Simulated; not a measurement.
# Mg23Pt8, r2SCAN: a self-consistent calculation at fixed positions

Program: an electronic-structure code (development build), plane waves with its own PAW datasets. The cell is a crystal's, with a point defect. It was generated, and needn't be a real material.

## Input

Lengths are in Å, energies in eV and positions fractional. Keys for the starting density, mixing and convergence are left out.

```yaml
crystal:
  lattice:
    - [6.842225, 4.008176, -0.031591]
    - [-4.540589, 7.980161, -0.032041]
    - [4.542105, -0.03276, 8.555633]
  atoms:
    - { symbol: Mg, position: [0.374063, 0.311964, 0.254454] }
    - { symbol: Mg, position: [0.372141, 0.813515, 0.265672] }
    - { symbol: Mg, position: [0.871899, 0.045777, 0.256951] }
    - { symbol: Mg, position: [0.878411, 0.569781, 0.246839] }
    - { symbol: Mg, position: [0.120793, 0.438105, 0.752406] }
    - { symbol: Mg, position: [0.122477, 0.941094, 0.757681] }
    - { symbol: Mg, position: [0.611704, 0.172491, 0.757413] }
    - { symbol: Mg, position: [0.615197, 0.681523, 0.74054] }
    - { symbol: Pt, position: [0.045218, 0.313887, 0.237629] }
    - { symbol: Pt, position: [0.03738, 0.825154, 0.259926] }
    - { symbol: Pt, position: [0.532288, 0.05773, 0.250428] }
    - { symbol: Pt, position: [0.539933, 0.561716, 0.250765] }
    - { symbol: Pt, position: [0.47536, 0.433569, 0.746766] }
    - { symbol: Pt, position: [0.439361, 0.943979, 0.734394] }
    - { symbol: Pt, position: [0.980576, 0.19099, 0.750326] }
    - { symbol: Pt, position: [0.947445, 0.70208, 0.749433] }
    - { symbol: Mg, position: [0.363099, 0.140552, 0.583608] }
    - { symbol: Mg, position: [0.39511, 0.638721, 0.57437] }
    - { symbol: Mg, position: [0.865125, 0.404597, 0.581976] }
    - { symbol: Mg, position: [0.890027, 0.897811, 0.597017] }
    - { symbol: Mg, position: [0.264582, 0.028961, 0.107712] }
    - { symbol: Mg, position: [0.308857, 0.53313, 0.074416] }
    - { symbol: Mg, position: [0.807799, 0.747706, 0.082249] }
    - { symbol: Mg, position: [0.201196, 0.230423, 0.924895] }
    - { symbol: Mg, position: [0.21868, 0.724049, 0.910383] }
    - { symbol: Mg, position: [0.711576, 0.464117, 0.926813] }
    - { symbol: Mg, position: [0.684489, 0.970283, 0.914818] }
    - { symbol: Mg, position: [0.128407, 0.104594, 0.423391] }
    - { symbol: Mg, position: [0.119366, 0.614444, 0.436067] }
    - { symbol: Mg, position: [0.633511, 0.339145, 0.418551] }
    - { symbol: Mg, position: [0.627826, 0.853125, 0.416144] }
kpoints:
  mp_grid: { grid: [3, 2, 2], shift: [0.0, 0.5, 0.0] }
magnetization:
  spin_polarized: false
scf:
  occupations: { method: gaussian, width: 0.1679 }
  lower_state_search: "off"
hamiltonian:
  pseudopotentials: { kind: paw }
  xc: r2scan
basis:
  ecutwfc: 500
```

## Result

- Free energy: -144617.1973 eV per cell, -4665.0709 eV per atom (its zero depends on the PAW datasets)
- Energy extrapolated to zero smearing: -144617.0790 eV per cell
- Valence electrons: 374
- k-points at the start of the run: 6
- Spin: not polarised

Electrons near each atom are the smooth valence density's integral over a sphere (radii in Å: Mg 1.40, Pt 1.40). The spheres may overlap, only waves up to 11 Å⁻¹ are summed, and the values aren't ionic charges.

| Atom | Electrons |
|---|---|
| Mg 1 | 9.06 |
| Mg 2 | 9.14 |
| Mg 3 | 9.17 |
| Mg 4 | 9.08 |
| Mg 5 | 9.08 |
| Mg 6 | 9.29 |
| Mg 7 | 9.11 |
| Mg 8 | 9.14 |
| Pt 9 | 17.01 |
| Pt 10 | 17.07 |
| Pt 11 | 17.02 |
| Pt 12 | 17.04 |
| Pt 13 | 17.05 |
| Pt 14 | 17.09 |
| Pt 15 | 17.04 |
| Pt 16 | 17.05 |
| Mg 17 | 9.03 |
| Mg 18 | 8.98 |
| Mg 19 | 8.94 |
| Mg 20 | 9.03 |
| Mg 21 | 9.00 |
| Mg 22 | 8.94 |
| Mg 23 | 8.96 |
| Mg 24 | 8.97 |
| Mg 25 | 8.94 |
| Mg 26 | 8.91 |
| Mg 27 | 8.91 |
| Mg 28 | 8.99 |
| Mg 29 | 8.96 |
| Mg 30 | 8.91 |
| Mg 31 | 9.00 |

Long-wave Fourier components of the smooth valence density, as its integral over the cell times exp(-iG·r), in electrons:

| h k l | d, Å | Re | Im |
|---|---|---|---|
| 0 1 0 | 8.852 | 4.28 | 10.1 |
| 0 0 1 | 8.563 | -11.8 | 5.12 |
| 1 0 0 | 7.217 | -2.12 | -12.1 |
| 0 1 -1 | 7.178 | -8.50 | 4.80 |
| 1 0 1 | 7.174 | -2.47 | -5.45 |
| 1 1 0 | 5.957 | -8.04 | -3.51 |
| 1 -1 1 | 5.874 | 8.88 | -2.42 |
| 0 1 1 | 5.473 | 1.11 | 2.02 |
| 1 1 1 | 5.315 | -4.54 | 6.23 |
| 1 -1 0 | 5.289 | 15.6 | -9.78 |
| 1 0 -1 | 4.650 | 4.09 | -7.06 |
| 1 0 2 | 4.616 | -7.62 | -1.17 |
| 1 1 -1 | 4.553 | -9.16 | -0.83 |
| 1 -1 2 | 4.495 | -6.54 | -6.78 |

This state isn't known to be the ground state.
